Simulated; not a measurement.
# Sr2NBr, a composed functional: a self-consistent calculation at fixed positions

Program: an electronic-structure code (development build), plane waves with its own PAW datasets. The cell is a slab in vacuum. It was generated, and needn't be a real material.

## Input

Lengths are in Å, energies in eV and positions fractional. Keys for the starting density, mixing and convergence are left out.

```yaml
crystal:
  lattice:
    - [7.477542, 0.0, 0.0]
    - [0.062705, 3.82366, 0.0]
    - [0.0, 0.0, 18.63260619]
  atoms:
    - { symbol: Sr, position: [0.638729, 0.820897, 0.45618954] }
    - { symbol: Sr, position: [0.248614, 0.353347, 0.47565481] }
    - { symbol: "N", position: [0.404803, 0.844031, 0.54381046] }
    - { symbol: Br, position: [0.909792, 0.345634, 0.53393529] }
kpoints:
  mp_grid: { grid: [3, 5, 1], shift: [0.5, 0.0, 0.0] }
magnetization:
  spin_polarized: false
scf:
  occupations: { method: fermi_dirac }
  lower_state_search: "off"
hamiltonian:
  pseudopotentials: { kind: paw }
  xc: { exchange: { slater: 0.24, pbe: 0.76 }, correlation: pbesol }
efield:
  axis: 3
  dipole_correction: true
basis:
  ecutwfc: 420
```

## Result

- Free energy: -10174.1476 eV per cell, -2543.5369 eV per atom (its zero depends on the PAW datasets)
- Energy extrapolated to zero smearing: -10174.0724 eV per cell
- Valence electrons: 32
- k-points at the start of the run: 8
- Spin: not polarised

Electrons near each atom are the smooth valence density's integral over a sphere (radii in Å: Sr 1.40, N 1.02, Br 1.40). The spheres may overlap, only waves up to 11 Å⁻¹ are summed, and the values aren't ionic charges.

| Atom | Electrons |
|---|---|
| Sr 1 | 8.11 |
| Sr 2 | 8.13 |
| N 3 | 4.44 |
| Br 4 | 6.10 |

Long-wave Fourier components of the smooth valence density, as its integral over the cell times exp(-iG·r), in electrons:

| h k l | d, Å | Re | Im |
|---|---|---|---|
| 0 0 1 | 18.633 | -30.4 | -1.15 |
| 0 0 2 | 9.316 | 26.2 | 1.93 |
| 1 0 0 | 7.476 | -4.33 | -1.50 |
| 1 0 1 | 6.939 | 4.53 | 3.00 |
| 1 0 -1 | 6.939 | 3.49 | 0.21 |
| 0 0 3 | 6.211 | -20.4 | -2.29 |
| 1 0 2 | 5.831 | -4.07 | -4.32 |
| 1 0 -2 | 5.831 | -2.26 | 0.57 |
| 1 0 3 | 4.777 | 3.11 | 5.19 |
| 1 0 -3 | 4.777 | 0.96 | -0.79 |
| 0 0 4 | 4.658 | 14.2 | 2.44 |
| 1 0 4 | 3.954 | -1.85 | -5.53 |
| 1 0 -4 | 3.954 | 0.14 | 0.58 |
| 0 1 0 | 3.824 | -1.04 | 0.67 |

This state isn't known to be the ground state.
